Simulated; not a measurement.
# TaB2, PBEsol: a self-consistent calculation at fixed positions

Program: an electronic-structure code (development build), plane waves with its own PAW datasets. The cell is strained, with displaced atoms. It was generated, and needn't be a real material.

## Input

Lengths are in Å, energies in eV and positions fractional. Keys for the starting density, mixing and convergence are left out.

```yaml
crystal:
  lattice:
    - [1.530484, 2.708588, 0.058604]
    - [-1.503446, 2.692977, 0.046525]
    - [0.012578, 0.063205, 3.215602]
  atoms:
    - { symbol: Ta, position: [0.968176, 0.99034, 0.025929] }
    - { symbol: B, position: [0.343694, 0.334253, 0.528546] }
    - { symbol: B, position: [0.6623, 0.676782, 0.500715] }
kpoints:
  mp_grid: { grid: [7, 7, 6], shift: [0.0, 0.5, 0.0] }
magnetization:
  spin_polarized: false
scf:
  occupations: { method: gaussian, width: 0.1856 }
  lower_state_search: "off"
hamiltonian:
  pseudopotentials: { kind: paw }
  xc: pbesol
basis:
  ecutwfc: 420
```

## Result

- Free energy: -10113.7276 eV per cell, -3371.2425 eV per atom (its zero depends on the PAW datasets)
- Energy extrapolated to zero smearing: -10113.7179 eV per cell
- Valence electrons: 19
- k-points at the start of the run: 148
- Spin: not polarised

Electrons near each atom are the smooth valence density's integral over a sphere (radii in Å: Ta 1.40, B 1.15). The spheres may overlap, only waves up to 11 Å⁻¹ are summed, and the values aren't ionic charges.

| Atom | Electrons |
|---|---|
| Ta 1 | 11.82 |
| B 2 | 3.56 |
| B 3 | 3.55 |

Long-wave Fourier components of the smooth valence density, as the integral over the cell of the density times exp(-iG·r), in electrons:

| h k l | d, Å | Re | Im |
|---|---|---|---|
| 0 0 1 | 3.214 | 4.00 | -0.90 |
| 1 1 0 | 2.699 | 4.40 | 1.59 |
| 1 0 0 | 2.656 | 4.24 | 1.17 |
| 0 1 0 | 2.634 | 4.47 | 0.39 |
| 1 1 1 | 2.108 | 4.36 | 0.29 |
| 1 0 1 | 2.074 | 4.50 | 0.05 |
| 0 1 1 | 2.050 | 4.25 | -0.45 |
| 1 1 -1 | 2.028 | 3.86 | 1.45 |
| 0 1 -1 | 2.025 | 3.85 | 0.80 |
| 1 0 -1 | 2.022 | 3.79 | 1.27 |
| 0 0 2 | 1.607 | 2.13 | -0.65 |
| 2 1 0 | 1.554 | 1.76 | 0.71 |
| 1 2 0 | 1.541 | 1.77 | 0.48 |
| 1 -1 0 | 1.517 | 1.71 | 0.21 |

This state isn't known to be the ground state.
